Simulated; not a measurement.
# Ca2As2Ag2, r2SCAN: a self-consistent calculation at fixed positions

Program: an electronic-structure code (development build), plane waves with its own PAW datasets. The cell is a known structure type with other elements put in, at an estimated volume. It was generated, and needn't be a real material.

## Input

Lengths are in Å, energies in eV and positions fractional. Keys for the starting density, mixing and convergence are left out.

```yaml
crystal:
  lattice:
    - [2.209016, 3.826127, 0.0]
    - [-2.209016, 3.826127, 0.0]
    - [0.0, 0.0, 7.93113]
  atoms:
    - { symbol: Ca, position: [0.0, 0.0, 0.0] }
    - { symbol: Ca, position: [0.0, 0.0, 0.5] }
    - { symbol: As, position: [0.3333, 0.3334, 0.25] }
    - { symbol: As, position: [0.6666, 0.6667, 0.75] }
    - { symbol: Ag, position: [0.3333, 0.3334, 0.75] }
    - { symbol: Ag, position: [0.6666, 0.6667, 0.25] }
kpoints:
  mp_grid: { grid: [5, 5, 3], shift: [0.0, 0.0, 0.5] }
magnetization:
  spin_polarized: false
scf:
  occupations: { method: fermi_dirac }
  lower_state_search: "off"
hamiltonian:
  pseudopotentials: { kind: paw }
  xc: r2scan
basis:
  ecutwfc: 500
```

## Result

- Free energy: -28585.4952 eV per cell, -4764.2492 eV per atom (its zero depends on the PAW datasets)
- Energy extrapolated to zero smearing: -28585.4889 eV per cell
- Valence electrons: 88
- k-points at the start of the run: 18
- Spin: not polarised

Electrons near each atom are the smooth valence density's integral over a sphere (radii in Å: Ca 1.40, As 1.40, Ag 1.40). The spheres may overlap, only waves up to 11 Å⁻¹ are summed, and the values aren't ionic charges.

| Atom | Electrons |
|---|---|
| Ca 1 | 8.37 |
| Ca 2 | 8.37 |
| As 3 | 14.24 |
| As 4 | 14.24 |
| Ag 5 | 18.25 |
| Ag 6 | 18.25 |

Long-wave Fourier components of the smooth valence density, as the integral over the cell of the density times exp(-iG·r), in electrons:

| h k l | d, Å | Re | Im |
|---|---|---|---|
| 0 0 2 | 3.966 | -39.7 | 0.00 |
| 0 1 0 | 3.826 | -13.0 | 0.01 |
| 1 0 0 | 3.826 | -13.0 | -0.01 |
| 1 1 0 | 3.826 | -13.0 | 0.00 |
| 0 1 1 | 3.446 | 4.85 | 0.00 |
| 0 1 -1 | 3.446 | -4.85 | 0.00 |
| 1 0 1 | 3.446 | 4.85 | 0.00 |
| 1 0 -1 | 3.446 | -4.85 | 0.00 |
| 1 1 1 | 3.446 | -4.85 | 0.00 |
| 1 1 -1 | 3.446 | 4.85 | 0.00 |
| 0 1 2 | 2.753 | 31.6 | -0.01 |
| 0 1 -2 | 2.753 | 31.6 | -0.01 |
| 1 0 2 | 2.753 | 31.6 | 0.01 |
| 1 0 -2 | 2.753 | 31.6 | 0.01 |

This state isn't known to be the ground state.
